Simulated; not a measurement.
# Cs2Br6Zr, a composed functional: a self-consistent calculation at fixed positions

Program: an electronic-structure code (development build), plane waves with its own PAW datasets. The cell is a known structure type with other elements put in, at an estimated volume. It was generated, and needn't be a real material.

## Input

Lengths are in Å, energies in eV and positions fractional. Keys for the starting density, mixing and convergence are left out.

```yaml
crystal:
  lattice:
    - [0.0, 5.554272, 5.554272]
    - [5.554272, 0.0, 5.554272]
    - [5.554272, 5.554272, 0.0]
  atoms:
    - { symbol: Cs, position: [0.25, 0.25, 0.25] }
    - { symbol: Cs, position: [0.75, 0.75, 0.75] }
    - { symbol: Br, position: [0.75, 0.25, 0.25] }
    - { symbol: Br, position: [0.25, 0.75, 0.25] }
    - { symbol: Br, position: [0.25, 0.75, 0.75] }
    - { symbol: Br, position: [0.75, 0.25, 0.75] }
    - { symbol: Br, position: [0.25, 0.25, 0.75] }
    - { symbol: Br, position: [0.75, 0.75, 0.25] }
    - { symbol: Zr, position: [0.0, 0.0, 0.0] }
kpoints:
  mp_grid: { grid: [3, 3, 3], shift: [0.0, 0.0, 0.0] }
magnetization:
  spin_polarized: false
scf:
  occupations: { method: fermi_dirac }
  lower_state_search: "off"
hamiltonian:
  pseudopotentials: { kind: paw }
  xc: { exchange: r2scan, correlation: pbe }
basis:
  ecutwfc: 500
```

## Result

- Free energy: -32337.1821 eV per cell, -3593.0202 eV per atom (its zero depends on the PAW datasets)
- Energy extrapolated to zero smearing: -32337.1821 eV per cell
- Valence electrons: 72
- k-points at the start of the run: 4
- Spin: not polarised

Electrons near each atom are the smooth valence density's integral over a sphere (radii in Å: Cs 1.40, Br 1.40, Zr 1.40). The spheres may overlap, only waves up to 11 Å⁻¹ are summed, and the values aren't ionic charges.

| Atom | Electrons |
|---|---|
| Cs 1 | 6.68 |
| Cs 2 | 6.68 |
| Br 3 | 6.10 |
| Br 4 | 6.10 |
| Br 5 | 6.10 |
| Br 6 | 6.10 |
| Br 7 | 6.10 |
| Br 8 | 6.10 |
| Zr 9 | 9.52 |

Long-wave Fourier components of the smooth valence density, as its integral over the cell times exp(-iG·r), in electrons:

| h k l | d, Å | Re | Im |
|---|---|---|---|
| 0 1 0 | 6.413 | 9.71 | 0.00 |
| 1 0 0 | 6.413 | 9.71 | 0.00 |
| 1 1 1 | 6.413 | 9.71 | 0.00 |
| 0 0 1 | 6.413 | 9.71 | 0.00 |
| 0 1 1 | 5.554 | 7.65 | 0.00 |
| 1 0 1 | 5.554 | 7.65 | 0.00 |
| 1 1 0 | 5.554 | 7.65 | 0.00 |
| 0 1 -1 | 3.928 | 7.87 | 0.00 |
| 1 0 -1 | 3.928 | 7.87 | 0.00 |
| 1 1 2 | 3.928 | 7.87 | 0.00 |
| 1 2 1 | 3.928 | 7.87 | 0.00 |
| 1 -1 0 | 3.928 | 7.87 | 0.00 |
| 2 1 1 | 3.928 | 7.87 | 0.00 |
| 0 1 2 | 3.349 | 6.36 | 0.00 |

This state isn't known to be the ground state.
